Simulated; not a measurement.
# Nb3CsO10Sr2, PBEsol: a self-consistent calculation at fixed positions

Program: an electronic-structure code (development build), plane waves with its own PAW datasets. The cell is strained, with displaced atoms. It was generated, and needn't be a real material.

## Input

Lengths are in Å, energies in eV and positions fractional. Keys for the starting density, mixing and convergence are left out.

```yaml
crystal:
  lattice:
    - [3.96352259, -0.02039289, 0.00664977]
    - [-0.02039289, 3.924055, -0.01960507]
    - [0.02623014, -0.07733258, 15.71463789]
  atoms:
    - { symbol: Nb, position: [0.00915258, 0.00206774, 0.28873563] }
    - { symbol: Nb, position: [0.99362883, 0.99517796, 0.71303558] }
    - { symbol: Cs, position: [0.51201641, 0.50400699, 0.49599285] }
    - { symbol: Nb, position: [0.01295916, 0.99067193, 0.99549056] }
    - { symbol: O, position: [0.97260516, 0.02404534, 0.12782864] }
    - { symbol: O, position: [0.99027899, 0.99444041, 0.87674866] }
    - { symbol: O, position: [0.01803607, 0.51757115, 0.00091917] }
    - { symbol: O, position: [0.50291816, 0.98973108, 0.00288195] }
    - { symbol: Sr, position: [0.50431273, 0.5020987, 0.14017997] }
    - { symbol: Sr, position: [0.50042938, 0.49942871, 0.85444289] }
    - { symbol: O, position: [0.0067472, 0.01462461, 0.39094996] }
    - { symbol: O, position: [0.01851583, 0.01571965, 0.60588573] }
    - { symbol: O, position: [0.02516243, 0.48520822, 0.25644735] }
    - { symbol: O, position: [0.49802015, 0.99077402, 0.25734284] }
    - { symbol: O, position: [0.00916496, 0.50838457, 0.74475901] }
    - { symbol: O, position: [0.47002863, 0.99798981, 0.74190574] }
kpoints:
  mp_grid: { grid: [5, 5, 2], shift: [0.5, 0.0, 0.5] }
magnetization:
  spin_polarized: false
scf:
  occupations: { method: fermi_dirac }
  lower_state_search: "off"
hamiltonian:
  pseudopotentials: { kind: paw }
  xc: pbesol
basis:
  ecutwfc: 420
```

## Result

- Free energy: -31683.8439 eV per cell, -1980.2402 eV per atom (its zero depends on the PAW datasets)
- Energy extrapolated to zero smearing: -31683.8407 eV per cell
- Valence electrons: 128
- k-points at the start of the run: 25
- Spin: not polarised

Electrons near each atom are the smooth valence density's integral over a sphere (radii in Å: Nb 1.40, Cs 1.40, O 0.95, Sr 1.40). The spheres may overlap, only waves up to 11 Å⁻¹ are summed, and the values aren't ionic charges.

| Atom | Electrons |
|---|---|
| Nb 1 | 12.72 |
| Nb 2 | 12.41 |
| Cs 3 | 6.68 |
| Nb 4 | 12.35 |
| O 5 | 5.62 |
| O 6 | 5.73 |
| O 7 | 5.79 |
| O 8 | 5.76 |
| Sr 9 | 8.02 |
| Sr 10 | 8.03 |
| O 11 | 5.95 |
| O 12 | 5.80 |
| O 13 | 5.72 |
| O 14 | 5.71 |
| O 15 | 5.73 |
| O 16 | 5.73 |

Long-wave Fourier components of the smooth valence density, as its integral over the cell times exp(-iG·r), in electrons:

| h k l | d, Å | Re | Im |
|---|---|---|---|
| 0 0 1 | 15.714 | 20.1 | -0.06 |
| 0 0 2 | 7.857 | -14.5 | 0.86 |
| 0 0 3 | 5.238 | 14.6 | -0.39 |
| 1 0 0 | 3.963 | 29.2 | -2.60 |
| 0 0 4 | 3.929 | 22.7 | 0.09 |
| 0 1 0 | 3.924 | 29.2 | 0.29 |
| 1 0 1 | 3.846 | 1.09 | 0.53 |
| 1 0 -1 | 3.840 | 0.28 | -0.06 |
| 0 1 -1 | 3.816 | 2.00 | 1.64 |
| 0 1 1 | 3.798 | -0.95 | 1.63 |
| 1 0 2 | 3.543 | -4.80 | 1.99 |
| 1 0 -2 | 3.534 | -6.09 | 0.30 |
| 0 1 -2 | 3.524 | -4.63 | 0.65 |
| 0 1 2 | 3.497 | -5.97 | 1.32 |

This state isn't known to be the ground state.
